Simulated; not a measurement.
# PdIr6Bi2, LDA: a self-consistent calculation at fixed positions

Program: an electronic-structure code (development build), plane waves with its own PAW datasets. The cell is a known structure type with other elements put in, at an estimated volume. It was generated, and needn't be a real material.

## Input

Lengths are in Å, energies in eV and positions fractional. Keys for the starting density, mixing and convergence are left out.

```yaml
crystal:
  lattice:
    - [7.346583, 0.0, 0.0]
    - [-3.673291, 6.36233, 0.0]
    - [0.0, 0.0, 3.721148]
  atoms:
    - { symbol: Pd, position: [0.0, 0.0, 0.5] }
    - { symbol: Ir, position: [0.235, 0.0, 0.0] }
    - { symbol: Ir, position: [0.765, 0.765, 0.0] }
    - { symbol: Ir, position: [0.0, 0.235, 0.0] }
    - { symbol: Ir, position: [0.601, 0.0, 0.5] }
    - { symbol: Ir, position: [0.399, 0.399, 0.5] }
    - { symbol: Ir, position: [0.0, 0.601, 0.5] }
    - { symbol: Bi, position: [0.3333, 0.6667, 0.0] }
    - { symbol: Bi, position: [0.6667, 0.3333, 0.0] }
kpoints:
  mp_grid: { grid: [3, 3, 5], shift: [0.0, 0.0, 0.0] }
magnetization:
  spin_polarized: false
scf:
  occupations: { method: tetrahedron }
  lower_state_search: "off"
hamiltonian:
  pseudopotentials: { kind: paw }
  xc: lda
basis:
  ecutwfc: 420
```

## Result

- Free energy: -100986.1233 eV per cell, -11220.6804 eV per atom (its zero depends on the PAW datasets)
- Valence electrons: 150
- k-points at the start of the run: 12
- Spin: not polarised

Electrons near each atom are the smooth valence density's integral over a sphere (radii in Å: Pd 1.40, Ir 1.40, Bi 1.40). The spheres may overlap, only waves up to 11 Å⁻¹ are summed, and the values aren't ionic charges.

| Atom | Electrons |
|---|---|
| Pd 1 | 17.70 |
| Ir 2 | 15.75 |
| Ir 3 | 15.75 |
| Ir 4 | 15.75 |
| Ir 5 | 15.67 |
| Ir 6 | 15.66 |
| Ir 7 | 15.67 |
| Bi 8 | 12.92 |
| Bi 9 | 12.92 |

Long-wave Fourier components of the smooth valence density, as its integral over the cell times exp(-iG·r), in electrons:

| h k l | d, Å | Re | Im |
|---|---|---|---|
| 0 1 0 | 6.362 | 12.1 | 0.00 |
| 1 0 0 | 6.362 | 12.1 | 0.00 |
| 1 -1 0 | 6.362 | 12.1 | 0.00 |
| 0 0 1 | 3.721 | 5.58 | 0.00 |
| 1 1 0 | 3.673 | 7.39 | 4.01 |
| 1 -2 0 | 3.673 | 7.39 | 4.01 |
| 2 -1 0 | 3.673 | 7.39 | -4.01 |
| 0 1 1 | 3.212 | -1.57 | 0.00 |
| 0 1 -1 | 3.212 | -1.57 | 0.00 |
| 1 0 1 | 3.212 | -1.57 | 0.00 |
| 1 0 -1 | 3.212 | -1.57 | 0.00 |
| 1 -1 1 | 3.212 | -1.58 | 0.00 |
| 1 -1 -1 | 3.212 | -1.58 | 0.00 |
| 0 2 0 | 3.181 | 10.4 | 0.00 |

This state isn't known to be the ground state.
